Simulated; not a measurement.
# O6W2, LDA with spin-orbit coupling: a self-consistent calculation at fixed positions

Program: an electronic-structure code (development build), plane waves with its own PAW datasets. The cell matches entry 1521534 of the Crystallography Open Database, at 1.000 times its volume per atom.

## Input

Lengths are in Å, energies in eV and positions fractional. Keys for the starting density, mixing and convergence are left out.

```yaml
crystal:
  lattice:
    - [5.558, 0.0, 0.0]
    - [0.0, 5.558, 0.0]
    - [0.0, 0.0, 3.745]
  atoms:
    - { symbol: O, position: [0.25, 0.25, 0.478] }
    - { symbol: O, position: [0.75, 0.75, 0.522] }
    - { symbol: W, position: [0.25, 0.25, 0.9271], spin: 1, spin_axis: [0.0, 0.0, 1.0] }
    - { symbol: W, position: [0.75, 0.75, 0.0729], spin: 1, spin_axis: [0.0, 0.0, 1.0] }
    - { symbol: O, position: [0.0, 0.0, 0.0] }
    - { symbol: O, position: [0.5, 0.0, 0.0] }
    - { symbol: O, position: [0.5, 0.5, 0.0] }
    - { symbol: O, position: [0.0, 0.5, 0.0] }
kpoints:
  mp_grid: { grid: [3, 3, 5], shift: [0.0, 0.0, 0.5] }
magnetization:
  noncollinear: true
  spin_orbit: true
scf:
  occupations: { method: gaussian, width: 0.2457 }
hamiltonian:
  pseudopotentials: { kind: paw_fr }
  xc: lda
total_charge: -1
basis:
  ecutwfc: 420
```

## Result

- Free energy: -23632.4295 eV per cell, -2954.0537 eV per atom (its zero depends on the PAW datasets)
- Energy extrapolated to zero smearing: -23632.3921 eV per cell
- Valence electrons: 65
- k-points at the start of the run: 9
- Spin: spinor wavefunctions, with every site's spin moment under 0.01 μB

Electrons near each atom are the smooth valence density's integral over a sphere (radii in Å: O 0.95, W 1.40). The spheres may overlap, only waves up to 11 Å⁻¹ are summed, and the values aren't ionic charges.

| Atom | Electrons |
|---|---|
| O 1 | 5.94 |
| O 2 | 5.94 |
| W 3 | 13.68 |
| W 4 | 13.68 |
| O 5 | 5.71 |
| O 6 | 5.71 |
| O 7 | 5.71 |
| O 8 | 5.71 |

Long-wave Fourier components of the smooth valence density, as its integral over the cell times exp(-iG·r), in electrons:

| h k l | d, Å | Re | Im |
|---|---|---|---|
| 1 1 0 | 3.930 | -28.3 | 0.00 |
| 1 -1 0 | 3.930 | 28.3 | 0.00 |
| 0 0 1 | 3.745 | 25.9 | 0.00 |
| 0 1 1 | 3.106 | 5.35 | 0.00 |
| 0 1 -1 | 3.106 | -5.35 | 0.00 |
| 1 0 1 | 3.106 | 5.35 | 0.00 |
| 1 0 -1 | 3.106 | -5.35 | 0.00 |
| 0 2 0 | 2.779 | -4.59 | 0.00 |
| 2 0 0 | 2.779 | -4.59 | 0.00 |
| 1 1 1 | 2.711 | -3.10 | 0.00 |
| 1 1 -1 | 2.711 | -3.10 | 0.00 |
| 1 -1 1 | 2.711 | 3.10 | 0.00 |
| 1 -1 -1 | 2.711 | 3.10 | 0.00 |
| 0 2 1 | 2.232 | 12.0 | 0.00 |

This state isn't known to be the ground state.
